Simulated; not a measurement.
# Pd2Ga, a composed functional: a self-consistent calculation at fixed positions

Program: an electronic-structure code (development build), plane waves with its own PAW datasets. The cell is a crystal's, with a point defect. It was generated, and needn't be a real material.

## Input

Lengths are in Å, energies in eV and positions fractional. Keys for the starting density, mixing and convergence are left out.

```yaml
crystal:
  lattice:
    - [-0.001768, 3.187449, 3.181795]
    - [3.170272, 0.024459, 3.155568]
    - [3.185228, 3.176178, 0.009503]
  atoms:
    - { symbol: Pd, position: [0.146016, 0.217515, 0.342985], spin: 1.0 }
    - { symbol: Pd, position: [0.727128, 0.675001, 0.788999], spin: 1.0 }
    - { symbol: Ga, position: [0.014165, 0.086137, 0.894368], spin: 0.0 }
kpoints:
  mp_grid: { grid: [3, 3, 3], shift: [0, 0, 0] }
magnetization:
  spin_polarized: true
scf:
  occupations: { method: cold, width: 0.0154 }
hamiltonian:
  pseudopotentials: { kind: paw }
  xc:
    exchange: pbe
    correlation: pbe
    exx: { coeff: 0.418, omega: 0.176 }
basis:
  ecutwfc: 420
```

## Result

The hybrid ran on the mesh above. Its free energy and density were then corrected to a 5×5×5 mesh, by adding the change that a PBE run showed between the two meshes.

- Free energy: -17737.2117 eV per cell, -5912.4039 eV per atom (its zero depends on the PAW datasets)
- Valence electrons: 49
- k-points at the start of the run: 14
- Spin: collinear, with every site's spin moment under 0.01 μB

Electrons near each atom are the smooth valence density's integral over a sphere (radii in Å: Pd 1.40, Ga 1.40). The spheres may overlap, only waves up to 11 Å⁻¹ are summed, and the values aren't ionic charges.

| Atom | Electrons |
|---|---|
| Pd 1 | 17.42 |
| Pd 2 | 17.31 |
| Ga 3 | 12.66 |

Long-wave Fourier components of the smooth valence density, as the integral over the cell of the density times exp(-iG·r), in electrons:

| h k l | d, Å | Re | Im |
|---|---|---|---|
| 1 0 0 | 3.676 | 16.1 | 1.75 |
| 1 1 1 | 3.674 | 11.2 | 0.75 |
| 0 0 1 | 3.659 | 3.54 | 7.99 |
| 0 1 0 | 3.636 | 5.02 | -6.31 |
| 0 1 1 | 3.179 | -14.0 | 2.94 |
| 1 0 1 | 3.169 | -16.5 | 5.58 |
| 1 1 0 | 3.164 | -10.3 | -21.8 |
| 2 1 1 | 2.252 | 20.6 | 10.9 |
| 1 1 2 | 2.249 | 22.8 | 3.21 |
| 1 0 -1 | 2.248 | 16.5 | 6.42 |
| 1 -1 0 | 2.240 | 22.9 | 4.26 |
| 1 2 1 | 2.236 | 20.1 | 6.84 |
| 0 1 -1 | 2.227 | 15.2 | 4.88 |
| 2 1 2 | 1.919 | 5.95 | 4.03 |

This state isn't known to be the ground state.
